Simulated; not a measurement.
# Ca4Mg8As8, PBE: a self-consistent calculation at fixed positions

Program: an electronic-structure code (development build), plane waves with its own PAW datasets. The cell is a crystal's, with a point defect. It was generated, and needn't be a real material.

## Input

Lengths are in Å, energies in eV and positions fractional. Keys for the starting density, mixing and convergence are left out.

```yaml
crystal:
  lattice:
    - [6.647948, 3.785508, -0.144957]
    - [-4.252184, 7.259625, 0.18081]
    - [2.067596, 3.767539, 7.359536]
  atoms:
    - { symbol: Ca, position: [0.988801, 0.964076, 0.021832] }
    - { symbol: Ca, position: [0.001555, 0.487357, 0.955862] }
    - { symbol: Ca, position: [0.539672, 0.771489, 0.986603] }
    - { symbol: Ca, position: [0.511015, 0.241331, 0.00339] }
    - { symbol: Mg, position: [0.330908, 0.856763, 0.621424] }
    - { symbol: Mg, position: [0.338939, 0.355611, 0.593747] }
    - { symbol: Mg, position: [0.869189, 0.101981, 0.611175] }
    - { symbol: Mg, position: [0.779107, 0.581733, 0.650828] }
    - { symbol: Mg, position: [0.161675, 0.446353, 0.32625] }
    - { symbol: Mg, position: [0.10653, 0.905906, 0.398687] }
    - { symbol: As, position: [0.672276, 0.673919, 0.314221] }
    - { symbol: Mg, position: [0.655632, 0.144268, 0.37697] }
    - { symbol: Mg, position: [0.032021, 0.185778, 0.232664] }
    - { symbol: As, position: [0.059996, 0.694352, 0.226078] }
    - { symbol: As, position: [0.504517, 0.945538, 0.244845] }
    - { symbol: As, position: [0.499298, 0.466176, 0.280283] }
    - { symbol: As, position: [0.424497, 0.58449, 0.758544] }
    - { symbol: As, position: [0.473123, 0.078912, 0.709746] }
    - { symbol: As, position: [0.993968, 0.308202, 0.715431] }
    - { symbol: As, position: [0.880293, 0.774896, 0.799562] }
kpoints:
  mp_grid: { grid: [3, 3, 3], shift: [0.5, 0.5, 0.0] }
magnetization:
  spin_polarized: false
scf:
  occupations: { method: fermi_dirac }
  lower_state_search: "off"
hamiltonian:
  pseudopotentials: { kind: paw }
  xc: pbe
basis:
  ecutwfc: 420
```

## Result

- Free energy: -61514.4543 eV per cell, -3075.7227 eV per atom (its zero depends on the PAW datasets)
- Energy extrapolated to zero smearing: -61514.3426 eV per cell
- Valence electrons: 240
- k-points at the start of the run: 14
- Spin: not polarised

Electrons near each atom are the smooth valence density's integral over a sphere (radii in Å: Ca 1.40, Mg 1.40, As 1.40). The spheres may overlap, only waves up to 11 Å⁻¹ are summed, and the values aren't ionic charges.

| Atom | Electrons |
|---|---|
| Ca 1 | 8.48 |
| Ca 2 | 8.48 |
| Ca 3 | 8.64 |
| Ca 4 | 8.40 |
| Mg 5 | 8.98 |
| Mg 6 | 9.25 |
| Mg 7 | 9.03 |
| Mg 8 | 8.95 |
| Mg 9 | 9.21 |
| Mg 10 | 8.98 |
| As 11 | 13.99 |
| Mg 12 | 9.05 |
| Mg 13 | 9.15 |
| As 14 | 14.19 |
| As 15 | 14.14 |
| As 16 | 14.36 |
| As 17 | 14.13 |
| As 18 | 14.19 |
| As 19 | 14.21 |
| As 20 | 14.27 |

Long-wave Fourier components of the smooth valence density, as the integral over the cell of the density times exp(-iG·r), in electrons:

| h k l | d, Å | Re | Im |
|---|---|---|---|
| 0 1 0 | 7.999 | -5.12 | 15.0 |
| 0 0 1 | 7.378 | -16.3 | -2.37 |
| 1 0 0 | 6.894 | -8.52 | 4.14 |
| 1 0 1 | 6.688 | 4.37 | 9.50 |
| 0 1 1 | 6.526 | 8.38 | 11.0 |
| 1 -1 0 | 5.644 | 7.69 | 7.07 |
| 1 1 1 | 5.526 | -0.52 | -2.86 |
| 1 1 0 | 4.883 | -10.9 | 4.87 |
| 1 -1 1 | 4.810 | -3.93 | -4.11 |
| 0 1 -1 | 4.740 | -10.9 | 11.9 |
| 1 -1 -1 | 4.214 | 4.11 | -0.41 |
| 1 0 -1 | 4.208 | 9.54 | 0.63 |
| 0 2 1 | 4.088 | -6.95 | -6.47 |
| 1 1 2 | 4.073 | 1.66 | 7.72 |

This state isn't known to be the ground state.
